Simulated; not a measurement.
# Ba2Ti2O6, r2SCAN: a self-consistent calculation at fixed positions

Program: an electronic-structure code (development build), plane waves with its own PAW datasets. The cell matches entry 1542140 of the Crystallography Open Database, at 1.044 times its volume per atom.

## Input

Lengths are in Å, energies in eV and positions fractional. Keys for the starting density, mixing and convergence are left out.

```yaml
crystal:
  lattice:
    - [4.05392344, 0.0, 4.05392344]
    - [0.0, 4.05392344, 0.0]
    - [4.05392344, 0.0, -4.05392344]
  atoms:
    - { symbol: Ba, position: [0.0, 0.0, 0.0] }
    - { symbol: Ba, position: [0.5, 0.0, 0.5] }
    - { symbol: Ti, position: [0.0, 0.5, 0.5] }
    - { symbol: Ti, position: [0.5, 0.5, 0.0] }
    - { symbol: O, position: [0.25, 0.5, 0.75] }
    - { symbol: O, position: [0.75, 0.5, 0.25] }
    - { symbol: O, position: [0.0, 0.0, 0.5] }
    - { symbol: O, position: [0.5, 0.0, 0.0] }
    - { symbol: O, position: [0.25, 0.5, 0.25] }
    - { symbol: O, position: [0.75, 0.5, 0.75] }
kpoints:
  mp_grid: { grid: [3, 5, 3], shift: [0.5, 0.0, 0.5] }
magnetization:
  spin_polarized: false
scf:
  occupations: { method: fermi_dirac, width: 0.0243 }
hamiltonian:
  pseudopotentials: { kind: paw }
  xc: r2scan
basis:
  ecutwfc: 500
```

## Result

- Free energy: -20367.4521 eV per cell, -2036.7452 eV per atom (its zero depends on the PAW datasets)
- Energy extrapolated to zero smearing: -20367.4521 eV per cell
- Valence electrons: 80
- k-points at the start of the run: 9
- Spin: not polarised

Electrons near each atom are the smooth valence density's integral over a sphere (radii in Å: Ba 1.40, Ti 1.40, O 0.95). The spheres may overlap, only waves up to 11 Å⁻¹ are summed, and the values aren't ionic charges.

| Atom | Electrons |
|---|---|
| Ba 1 | 7.41 |
| Ba 2 | 7.41 |
| Ti 3 | 11.42 |
| Ti 4 | 11.42 |
| O 5 | 5.71 |
| O 6 | 5.71 |
| O 7 | 5.71 |
| O 8 | 5.71 |
| O 9 | 5.71 |
| O 10 | 5.71 |

Long-wave Fourier components of the smooth valence density, as its integral over the cell times exp(-iG·r), in electrons:

| h k l | d, Å | Re | Im |
|---|---|---|---|
| 0 1 0 | 4.054 | -17.0 | 0.00 |
| 1 0 1 | 4.054 | -17.0 | 0.00 |
| 1 0 -1 | 4.054 | -17.0 | 0.00 |
| 0 0 2 | 2.867 | 11.1 | 0.00 |
| 1 1 1 | 2.867 | 11.1 | 0.00 |
| 1 1 -1 | 2.867 | 11.1 | 0.00 |
| 1 -1 1 | 2.867 | 11.1 | 0.00 |
| 1 -1 -1 | 2.867 | 11.1 | 0.00 |
| 2 0 0 | 2.867 | 11.1 | 0.00 |
| 0 1 2 | 2.341 | 14.5 | 0.00 |
| 0 1 -2 | 2.341 | 14.5 | 0.00 |
| 2 1 0 | 2.341 | 14.5 | 0.00 |
| 2 -1 0 | 2.341 | 14.5 | 0.00 |
| 0 2 0 | 2.027 | 30.3 | 0.00 |

This state isn't known to be the ground state.
